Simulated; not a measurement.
# Co3Gd3Mg3, r2SCAN: a self-consistent calculation at fixed positions

Program: an electronic-structure code (development build), plane waves with its own PAW datasets. The cell is disordered. It was generated, and needn't be a real material.

## Input

Lengths are in Å, energies in eV and positions fractional. Keys for the starting density, mixing and convergence are left out.

```yaml
crystal:
  lattice:
    - [5.264356, -0.518412, 0.982231]
    - [-0.053835, 5.731239, -0.564417]
    - [-0.363386, 0.462363, 6.508992]
  atoms:
    - { symbol: Co, position: [0.694707, 0.380099, 0.699212] }
    - { symbol: Co, position: [0.349003, 0.426542, 0.035751] }
    - { symbol: Gd, position: [0.028514, 0.613022, 0.3697] }
    - { symbol: Gd, position: [0.527436, 0.014834, 0.418748] }
    - { symbol: Gd, position: [0.760639, 0.795589, 0.954039] }
    - { symbol: Co, position: [0.10742, 0.073909, 0.197161] }
    - { symbol: Mg, position: [0.782373, 0.301274, 0.064616] }
    - { symbol: Mg, position: [0.275022, 0.697018, 0.752164] }
    - { symbol: Mg, position: [0.124278, 0.175564, 0.750621] }
kpoints:
  mp_grid: { grid: [4, 3, 3], shift: [0.5, 0.5, 0.0] }
magnetization:
  spin_polarized: false
scf:
  occupations: { method: fermi_dirac }
  lower_state_search: standard
hamiltonian:
  pseudopotentials: { kind: paw }
  xc: r2scan
basis:
  ecutwfc: 500
```

## Result

- Free energy: -49183.1142 eV per cell, -5464.7905 eV per atom (its zero depends on the PAW datasets)
- Valence electrons: 135
- Spin: not polarised

Electrons near each atom are the smooth valence density's integral over a sphere (radii in Å: Co 1.39, Gd 1.40, Mg 1.40). The spheres may overlap, only waves up to 11 Å⁻¹ are summed, and the values aren't ionic charges.

| Atom | Electrons |
|---|---|
| Co 1 | 16.42 |
| Co 2 | 16.53 |
| Gd 3 | 15.87 |
| Gd 4 | 15.88 |
| Gd 5 | 15.94 |
| Co 6 | 16.48 |
| Mg 7 | 9.29 |
| Mg 8 | 9.09 |
| Mg 9 | 9.02 |

Long-wave Fourier components of the smooth valence density, as its integral over the cell times exp(-iG·r), in electrons:

| h k l | d, Å | Re | Im |
|---|---|---|---|
| 0 0 1 | 6.487 | 14.9 | -3.53 |
| 0 1 0 | 5.715 | -5.28 | -9.64 |
| 1 0 0 | 5.302 | 5.40 | 0.74 |
| 1 0 1 | 4.366 | -9.95 | -11.9 |
| 0 1 -1 | 4.314 | -9.12 | 10.6 |
| 0 1 1 | 4.263 | -8.14 | -20.4 |
| 1 -1 0 | 4.144 | 2.12 | -6.89 |
| 1 0 -1 | 3.886 | 13.0 | 12.7 |
| 1 1 0 | 3.672 | 1.59 | 1.82 |
| 1 -1 1 | 3.665 | 39.7 | 14.3 |
| 1 -1 -1 | 3.342 | 38.2 | 14.5 |
| 1 1 1 | 3.303 | 18.7 | 17.8 |
| 0 0 2 | 3.244 | -4.18 | 0.12 |
| 1 1 -1 | 3.099 | 2.01 | -12.3 |

This state isn't known to be the ground state.
